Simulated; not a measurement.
# NaZn4As3Ge, r2SCAN: a self-consistent calculation at fixed positions

Program: an electronic-structure code (development build), plane waves with its own PAW datasets. The cell is a crystal's, with a point defect. It was generated, and needn't be a real material.

## Input

Lengths are in Å, energies in eV and positions fractional. Keys for the starting density, mixing and convergence are left out.

```yaml
crystal:
  lattice:
    - [2.264231, 3.859543, -0.08076]
    - [-2.144781, 3.790578, -0.003462]
    - [-0.242885, -2.677783, 11.264426]
  atoms:
    - { symbol: Na, position: [0.525534, 0.464487, 0.486914] }
    - { symbol: Zn, position: [0.092821, 0.136351, 0.264154] }
    - { symbol: Zn, position: [0.952242, 0.839589, 0.722548] }
    - { symbol: Zn, position: [0.235775, 0.384758, 0.902167] }
    - { symbol: Zn, position: [0.701677, 0.692839, 0.091901] }
    - { symbol: As, position: [0.264298, 0.203448, 0.687169] }
    - { symbol: As, position: [0.779532, 0.76666, 0.327013] }
    - { symbol: As, position: [0.049473, 0.926232, 0.997494] }
    - { symbol: Ge, position: [0.709813, 0.51868, 0.801201] }
kpoints:
  mp_grid: { grid: [5, 5, 2], shift: [0.5, 0.5, 0.5] }
magnetization:
  spin_polarized: false
scf:
  occupations: { method: fermi_dirac }
  lower_state_search: "off"
hamiltonian:
  pseudopotentials: { kind: paw }
  xc: r2scan
basis:
  ecutwfc: 500
```

## Result

- Free energy: -33686.6421 eV per cell, -3742.9602 eV per atom (its zero depends on the PAW datasets)
- Energy extrapolated to zero smearing: -33686.6006 eV per cell
- Valence electrons: 116
- k-points at the start of the run: 25
- Spin: not polarised

Electrons near each atom are the smooth valence density's integral over a sphere (radii in Å: Na 1.40, Zn 1.40, As 1.40, Ge 1.40). The spheres may overlap, only waves up to 11 Å⁻¹ are summed, and the values aren't ionic charges.

| Atom | Electrons |
|---|---|
| Na 1 | 8.18 |
| Zn 2 | 11.07 |
| Zn 3 | 11.42 |
| Zn 4 | 11.64 |
| Zn 5 | 11.03 |
| As 6 | 14.14 |
| As 7 | 14.06 |
| As 8 | 14.18 |
| Ge 9 | 13.06 |

Long-wave Fourier components of the smooth valence density, as its integral over the cell times exp(-iG·r), in electrons:

| h k l | d, Å | Re | Im |
|---|---|---|---|
| 0 0 1 | 11.229 | 14.0 | 13.1 |
| 0 0 2 | 5.615 | -18.3 | 9.28 |
| 1 0 0 | 3.825 | 17.2 | 5.27 |
| 1 1 -1 | 3.808 | 11.7 | -4.70 |
| 1 0 -1 | 3.805 | -0.47 | -0.84 |
| 0 1 0 | 3.752 | -2.22 | 8.75 |
| 0 0 3 | 3.743 | 20.7 | -9.66 |
| 1 1 0 | 3.711 | -12.7 | -7.05 |
| 0 1 -1 | 3.662 | -10.1 | 18.3 |
| 1 1 -2 | 3.510 | 26.4 | 9.60 |
| 0 1 1 | 3.464 | 13.8 | -3.21 |
| 1 0 1 | 3.461 | 24.7 | -3.71 |
| 1 0 -2 | 3.417 | -6.36 | -7.64 |
| 1 1 1 | 3.295 | -7.91 | -1.34 |

This state isn't known to be the ground state.
